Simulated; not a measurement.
# Hg3Tl, PBE: a self-consistent calculation at fixed positions

Program: an electronic-structure code (development build), plane waves with its own PAW datasets. The cell is disordered. It was generated, and needn't be a real material.

## Input

Lengths are in Å, energies in eV and positions fractional. Keys for the starting density, mixing and convergence are left out.

```yaml
crystal:
  lattice:
    - [5.447495, -0.314088, 0.33218]
    - [-0.442566, 4.031302, -0.118231]
    - [0.989455, -0.540611, 4.642568]
  atoms:
    - { symbol: Hg, position: [0.51109, 0.132326, 0.136592] }
    - { symbol: Hg, position: [0.986425, 0.295598, 0.528931] }
    - { symbol: Hg, position: [0.007475, 0.885273, 0.96697] }
    - { symbol: Tl, position: [0.479314, 0.553145, 0.695058] }
kpoints:
  mp_grid: { grid: [4, 5, 4], shift: [0.5, 0.0, 0.5] }
magnetization:
  spin_polarized: false
scf:
  occupations: { method: fermi_dirac }
  lower_state_search: "off"
hamiltonian:
  pseudopotentials: { kind: paw }
  xc: pbe
basis:
  ecutwfc: 420
```

## Result

- Free energy: -52883.8213 eV per cell, -13220.9553 eV per atom (its zero depends on the PAW datasets)
- Energy extrapolated to zero smearing: -52883.8027 eV per cell
- Valence electrons: 73
- k-points at the start of the run: 40
- Spin: not polarised

Electrons near each atom are the smooth valence density's integral over a sphere (radii in Å: Hg 1.40, Tl 1.40). The spheres may overlap, only waves up to 11 Å⁻¹ are summed, and the values aren't ionic charges.

| Atom | Electrons |
|---|---|
| Hg 1 | 18.62 |
| Hg 2 | 18.61 |
| Hg 3 | 18.61 |
| Tl 4 | 11.33 |

Long-wave Fourier components of the smooth valence density, as its integral over the cell times exp(-iG·r), in electrons:

| h k l | d, Å | Re | Im |
|---|---|---|---|
| 1 0 0 | 5.216 | 6.69 | 0.50 |
| 0 0 1 | 4.562 | 7.17 | 3.07 |
| 0 1 0 | 3.969 | 8.88 | -12.7 |
| 1 0 1 | 3.963 | -5.14 | 8.09 |
| 1 -1 0 | 3.377 | 1.89 | -2.74 |
| 0 1 -1 | 3.197 | 30.6 | 25.6 |
| 1 -1 1 | 3.148 | -4.73 | -13.4 |
| 1 0 -1 | 3.072 | -7.43 | -8.71 |
| 1 1 0 | 2.978 | 6.25 | 3.94 |
| 0 1 1 | 2.826 | 11.1 | 1.86 |
| 2 0 0 | 2.608 | 38.2 | 0.80 |
| 2 0 1 | 2.558 | 2.54 | -2.98 |
| 1 1 1 | 2.553 | 12.0 | 34.3 |
| 1 1 -1 | 2.438 | -3.67 | 10.6 |

This state isn't known to be the ground state.
